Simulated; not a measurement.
# Cl9Mn3K3Ir, a composed functional: a self-consistent calculation at fixed positions

Program: an electronic-structure code (development build), plane waves with its own PAW datasets. The cell is a crystal's, with a point defect. It was generated, and needn't be a real material.

## Input

Lengths are in Å, energies in eV and positions fractional. Keys for the starting density, mixing and convergence are left out.

```yaml
crystal:
  lattice:
    - [3.727566, 6.324071, -0.093311]
    - [-3.466017, 6.173066, 0.068867]
    - [-0.290963, -4.183445, 9.309014]
  atoms:
    - { symbol: Cl, position: [0.981229, 0.044625, 0.495679] }
    - { symbol: Cl, position: [0.487712, 0.975297, 0.509059] }
    - { symbol: Cl, position: [0.013572, 0.487448, 0.505877] }
    - { symbol: Cl, position: [0.229535, 0.231674, 0.140501] }
    - { symbol: Cl, position: [0.764528, 0.255845, 0.214175] }
    - { symbol: Cl, position: [0.253847, 0.762508, 0.179451] }
    - { symbol: Mn, position: [0.073903, 0.13196, 0.329414] }
    - { symbol: Mn, position: [0.953859, 0.038964, 0.998775] }
    - { symbol: K, position: [0.720594, 0.734589, 0.166009] }
    - { symbol: Cl, position: [0.798868, 0.774596, 0.830253] }
    - { symbol: Cl, position: [0.260505, 0.788441, 0.834765] }
    - { symbol: Cl, position: [0.80482, 0.191319, 0.805418] }
    - { symbol: K, position: [0.52214, 0.495393, 0.509951] }
    - { symbol: Mn, position: [0.915192, 0.89766, 0.65974] }
    - { symbol: K, position: [0.276392, 0.326189, 0.853569] }
    - { symbol: Ir, position: [0.5878, 0.605478, 0.846764] }
kpoints:
  mp_grid: { grid: [3, 3, 2], shift: [0.5, 0.5, 0.5] }
magnetization:
  spin_polarized: false
scf:
  occupations: { method: fermi_dirac }
  lower_state_search: "off"
hamiltonian:
  pseudopotentials: { kind: paw }
  xc: { exchange: { rpw86: 0.11, pbe: 0.89 }, correlation: pbesol }
basis:
  ecutwfc: 420
```

## Result

- Free energy: -38070.3746 eV per cell, -2379.3984 eV per atom (its zero depends on the PAW datasets)
- Energy extrapolated to zero smearing: -38069.9933 eV per cell
- Valence electrons: 152
- k-points at the start of the run: 9
- Spin: not polarised

Electrons near each atom are the smooth valence density's integral over a sphere (radii in Å: Cl 1.28, Mn 1.40, K 1.40, Ir 1.40). The spheres may overlap, only waves up to 11 Å⁻¹ are summed, and the values aren't ionic charges.

| Atom | Electrons |
|---|---|
| Cl 1 | 6.22 |
| Cl 2 | 6.17 |
| Cl 3 | 6.19 |
| Cl 4 | 6.15 |
| Cl 5 | 6.40 |
| Cl 6 | 6.18 |
| Mn 7 | 14.56 |
| Mn 8 | 14.20 |
| K 9 | 7.82 |
| Cl 10 | 6.23 |
| Cl 11 | 6.57 |
| Cl 12 | 6.48 |
| K 13 | 7.80 |
| Mn 14 | 14.39 |
| K 15 | 7.78 |
| Ir 16 | 16.13 |

Long-wave Fourier components of the smooth valence density, as its integral over the cell times exp(-iG·r), in electrons:

| h k l | d, Å | Re | Im |
|---|---|---|---|
| 0 0 1 | 9.294 | 7.23 | 13.2 |
| 1 0 0 | 6.131 | 24.3 | 12.4 |
| 1 1 -1 | 6.097 | 24.7 | -9.82 |
| 0 1 0 | 6.022 | 20.7 | 3.62 |
| 1 0 -1 | 5.863 | 10.2 | 12.0 |
| 1 1 0 | 5.694 | 27.5 | -16.0 |
| 0 1 -1 | 5.528 | 18.8 | 12.1 |
| 0 1 1 | 4.684 | -21.3 | -2.73 |
| 1 1 -2 | 4.657 | -22.0 | -2.30 |
| 0 0 2 | 4.647 | -5.10 | 11.6 |
| 1 0 1 | 4.600 | -17.2 | -6.16 |
| 1 0 -2 | 4.274 | -3.68 | 4.57 |
| 1 1 1 | 4.154 | -12.0 | 1.69 |
| 0 1 -2 | 4.048 | -5.63 | 4.61 |

This state isn't known to be the ground state.
